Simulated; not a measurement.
# I2Na2O2, PBE: a self-consistent calculation at fixed positions

Program: an electronic-structure code (development build), plane waves with its own PAW datasets. The cell is a known structure type with other elements put in, at an estimated volume. It was generated, and needn't be a real material.

## Input

Lengths are in Å, energies in eV and positions fractional. Keys for the starting density, mixing and convergence are left out.

```yaml
crystal:
  lattice:
    - [3.888451, 0.0, 0.0]
    - [0.0, 3.888451, 0.0]
    - [0.0, 0.0, 8.922788]
  atoms:
    - { symbol: I, position: [0.25, 0.25, 0.649] }
    - { symbol: I, position: [0.75, 0.75, 0.351] }
    - { symbol: Na, position: [0.25, 0.25, 0.206] }
    - { symbol: Na, position: [0.75, 0.75, 0.794] }
    - { symbol: O, position: [0.75, 0.25, 0.0] }
    - { symbol: O, position: [0.25, 0.75, 0.0] }
kpoints:
  mp_grid: { grid: [5, 5, 2], shift: [0.0, 0.0, 0.5] }
magnetization:
  spin_polarized: false
scf:
  occupations: { method: fermi_dirac, width: 0.0502 }
  lower_state_search: "off"
hamiltonian:
  pseudopotentials: { kind: paw }
  xc: pbe
basis:
  ecutwfc: 420
```

## Result

- Free energy: -19128.3190 eV per cell, -3188.0532 eV per atom (its zero depends on the PAW datasets)
- Energy extrapolated to zero smearing: -19128.2797 eV per cell
- Valence electrons: 64
- k-points at the start of the run: 6
- Spin: not polarised

Electrons near each atom are the smooth valence density's integral over a sphere (radii in Å: I 1.40, Na 1.40, O 0.95). The spheres may overlap, only waves up to 11 Å⁻¹ are summed, and the values aren't ionic charges.

| Atom | Electrons |
|---|---|
| I 1 | 15.02 |
| I 2 | 15.02 |
| Na 3 | 8.28 |
| Na 4 | 8.28 |
| O 5 | 5.18 |
| O 6 | 5.18 |

Long-wave Fourier components of the smooth valence density, as its integral over the cell times exp(-iG·r), in electrons:

| h k l | d, Å | Re | Im |
|---|---|---|---|
| 0 0 1 | 8.923 | -2.40 | 0.00 |
| 0 0 2 | 4.461 | -10.1 | 0.00 |
| 0 1 1 | 3.565 | 4.96 | 0.00 |
| 0 1 -1 | 3.565 | -4.96 | 0.00 |
| 1 0 1 | 3.565 | 4.96 | 0.00 |
| 1 0 -1 | 3.565 | -4.96 | 0.00 |
| 0 0 3 | 2.974 | 17.7 | 0.00 |
| 0 1 2 | 2.931 | -25.8 | 0.00 |
| 0 1 -2 | 2.931 | 25.8 | 0.00 |
| 1 0 2 | 2.931 | -25.8 | 0.00 |
| 1 0 -2 | 2.931 | 25.8 | 0.00 |
| 1 1 0 | 2.750 | -23.2 | 0.00 |
| 1 -1 0 | 2.750 | 23.2 | 0.00 |
| 1 1 1 | 2.628 | 15.0 | 0.00 |

This state isn't known to be the ground state.
